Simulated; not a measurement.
# Ga10Y5, revPBE: a self-consistent calculation at fixed positions

Program: an electronic-structure code (development build), plane waves with its own PAW datasets. The cell is a slab in vacuum. It was generated, and needn't be a real material.

## Input

Lengths are in Å, energies in eV and positions fractional. Keys for the starting density, mixing and convergence are left out.

```yaml
crystal:
  lattice:
    - [4.407713, 0.0, 0.0]
    - [-2.217063, -3.598193, 0.0]
    - [0.0, 0.0, 31.959935]
  atoms:
    - { symbol: Ga, position: [0.661418, 0.29858, 0.032603] }
    - { symbol: Ga, position: [0.696284, 0.34553, 0.164112] }
    - { symbol: Ga, position: [0.729932, 0.324552, 0.292928] }
    - { symbol: Ga, position: [0.697608, 0.363791, 0.427002] }
    - { symbol: Ga, position: [0.764242, 0.372602, 0.559915] }
    - { symbol: Ga, position: [0.34188, 0.691699, 0.028229] }
    - { symbol: Ga, position: [0.359506, 0.673616, 0.166114] }
    - { symbol: Ga, position: [0.32805, 0.661394, 0.290756] }
    - { symbol: Ga, position: [0.461185, 0.817095, 0.422941] }
    - { symbol: Ga, position: [0.417947, 0.699488, 0.557593] }
    - { symbol: "Y", position: [0.017875, 0.025383, 0.097342] }
    - { symbol: "Y", position: [0.017588, 0.975576, 0.227921] }
    - { symbol: "Y", position: [0.080897, 0.055912, 0.35747] }
    - { symbol: "Y", position: [0.10627, 0.03257, 0.49484] }
    - { symbol: "Y", position: [0.103762, 0.114992, 0.623166] }
kpoints:
  mp_grid: { grid: [5, 5, 1], shift: [0.0, 0.5, 0.0] }
magnetization:
  spin_polarized: false
scf:
  occupations: { method: cold, width: 0.0996 }
  lower_state_search: "off"
hamiltonian:
  pseudopotentials: { kind: paw }
  xc: revpbe
basis:
  ecutwfc: 420
```

## Result

- Free energy: -57141.7028 eV per cell, -3809.4469 eV per atom (its zero depends on the PAW datasets)
- Energy extrapolated to zero smearing: -57141.7014 eV per cell
- Valence electrons: 185
- k-points at the start of the run: 13
- Spin: not polarised

Electrons near each atom are the smooth valence density's integral over a sphere (radii in Å: Ga 1.40, Y 1.40). The spheres may overlap, only waves up to 11 Å⁻¹ are summed, and the values aren't ionic charges.

| Atom | Electrons |
|---|---|
| Ga 1 | 12.19 |
| Ga 2 | 12.24 |
| Ga 3 | 12.28 |
| Ga 4 | 12.49 |
| Ga 5 | 12.24 |
| Ga 6 | 12.16 |
| Ga 7 | 12.23 |
| Ga 8 | 12.28 |
| Ga 9 | 12.46 |
| Ga 10 | 12.25 |
| Y 11 | 8.74 |
| Y 12 | 8.83 |
| Y 13 | 8.77 |
| Y 14 | 8.79 |
| Y 15 | 8.71 |

Long-wave Fourier components of the smooth valence density, as its integral over the cell times exp(-iG·r), in electrons:

| h k l | d, Å | Re | Im |
|---|---|---|---|
| 0 0 1 | 31.960 | -30.4 | -72.9 |
| 0 0 2 | 15.980 | 25.2 | -28.0 |
| 0 0 3 | 10.653 | -2.22 | 2.56 |
| 0 0 4 | 7.990 | 3.49 | -23.0 |
| 0 0 5 | 6.392 | 21.5 | -4.39 |
| 0 0 6 | 5.327 | -3.35 | -6.43 |
| 0 0 7 | 4.566 | 48.7 | -26.4 |
| 0 0 8 | 3.995 | -33.5 | -52.5 |
| 1 -1 0 | 3.765 | -26.1 | 2.68 |
| 1 0 0 | 3.753 | -19.2 | 2.80 |
| 1 -1 1 | 3.739 | -2.76 | 15.9 |
| 1 -1 -1 | 3.739 | -2.60 | -13.9 |
| 1 0 1 | 3.727 | 1.79 | 6.02 |
| 1 0 -1 | 3.727 | -3.90 | -11.0 |

This state isn't known to be the ground state.
